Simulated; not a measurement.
# Ru2Cu4O6, r2SCAN with spin-orbit coupling: a self-consistent calculation at fixed positions

Program: an electronic-structure code (development build), plane waves with its own PAW datasets. The cell is a known structure type with other elements put in, at an estimated volume. It was generated, and needn't be a real material.

## Input

Lengths are in Å, energies in eV and positions fractional. Keys for the starting density, mixing and convergence are left out.

```yaml
crystal:
  lattice:
    - [9.424457, 0.0, 0.0]
    - [0.0, 3.98685, 0.0]
    - [0.0, 0.0, 3.203424]
  atoms:
    - { symbol: Ru, position: [0.25, 0.25, 0.3432] }
    - { symbol: Ru, position: [0.75, 0.75, 0.6568] }
    - { symbol: Cu, position: [0.0843, 0.75, 0.8067] }
    - { symbol: Cu, position: [0.4157, 0.75, 0.8067] }
    - { symbol: Cu, position: [0.5843, 0.25, 0.1933] }
    - { symbol: Cu, position: [0.9157, 0.25, 0.1933] }
    - { symbol: O, position: [0.25, 0.75, 0.437] }
    - { symbol: O, position: [0.75, 0.25, 0.563] }
    - { symbol: O, position: [0.09, 0.25, 0.866] }
    - { symbol: O, position: [0.41, 0.25, 0.866] }
    - { symbol: O, position: [0.59, 0.75, 0.134] }
    - { symbol: O, position: [0.91, 0.75, 0.134] }
kpoints:
  mp_grid: { grid: [2, 5, 6], shift: [0.5, 0.5, 0.0] }
magnetization:
  noncollinear: true
  spin_orbit: true
scf:
  occupations: { method: fermi_dirac }
hamiltonian:
  pseudopotentials: { kind: paw_fr }
  xc: r2scan
total_charge: 1
basis:
  ecutwfc: 500
```

## Result

- Free energy: -41703.5100 eV per cell, -3475.2925 eV per atom (its zero depends on the PAW datasets)
- Energy extrapolated to zero smearing: -41703.3680 eV per cell
- Valence electrons: 143
- k-points at the start of the run: 12
- Spin: spinor wavefunctions, with every site's spin moment under 0.01 μB

Electrons near each atom are the smooth valence density's integral over a sphere (radii in Å: Ru 1.40, Cu 1.40, O 0.95). The spheres may overlap, only waves up to 11 Å⁻¹ are summed, and the values aren't ionic charges.

| Atom | Electrons |
|---|---|
| Ru 1 | 15.12 |
| Ru 2 | 15.12 |
| Cu 3 | 18.92 |
| Cu 4 | 18.92 |
| Cu 5 | 18.92 |
| Cu 6 | 18.92 |
| O 7 | 5.74 |
| O 8 | 5.74 |
| O 9 | 5.69 |
| O 10 | 5.69 |
| O 11 | 5.69 |
| O 12 | 5.69 |

Long-wave Fourier components of the smooth valence density, as its integral over the cell times exp(-iG·r), in electrons:

| h k l | d, Å | Re | Im |
|---|---|---|---|
| 2 0 0 | 4.712 | 5.88 | 0.00 |
| 1 1 0 | 3.672 | 8.69 | 0.00 |
| 1 -1 0 | 3.672 | -8.69 | 0.00 |
| 0 0 1 | 3.203 | 13.5 | 0.00 |
| 1 0 1 | 3.033 | 15.2 | 0.00 |
| 1 0 -1 | 3.033 | -15.2 | 0.00 |
| 2 0 1 | 2.649 | 30.6 | 0.00 |
| 2 0 -1 | 2.649 | 30.6 | 0.00 |
| 0 1 1 | 2.497 | -48.4 | 0.00 |
| 0 1 -1 | 2.497 | 48.4 | 0.00 |
| 3 1 0 | 2.467 | 45.6 | 0.00 |
| 3 -1 0 | 2.467 | -45.6 | 0.00 |
| 1 1 1 | 2.414 | 5.40 | 0.00 |
| 1 1 -1 | 2.414 | 5.40 | 0.00 |

A later search on this cell and these settings reached a state 13 meV per atom lower, so the state above isn't the ground state.
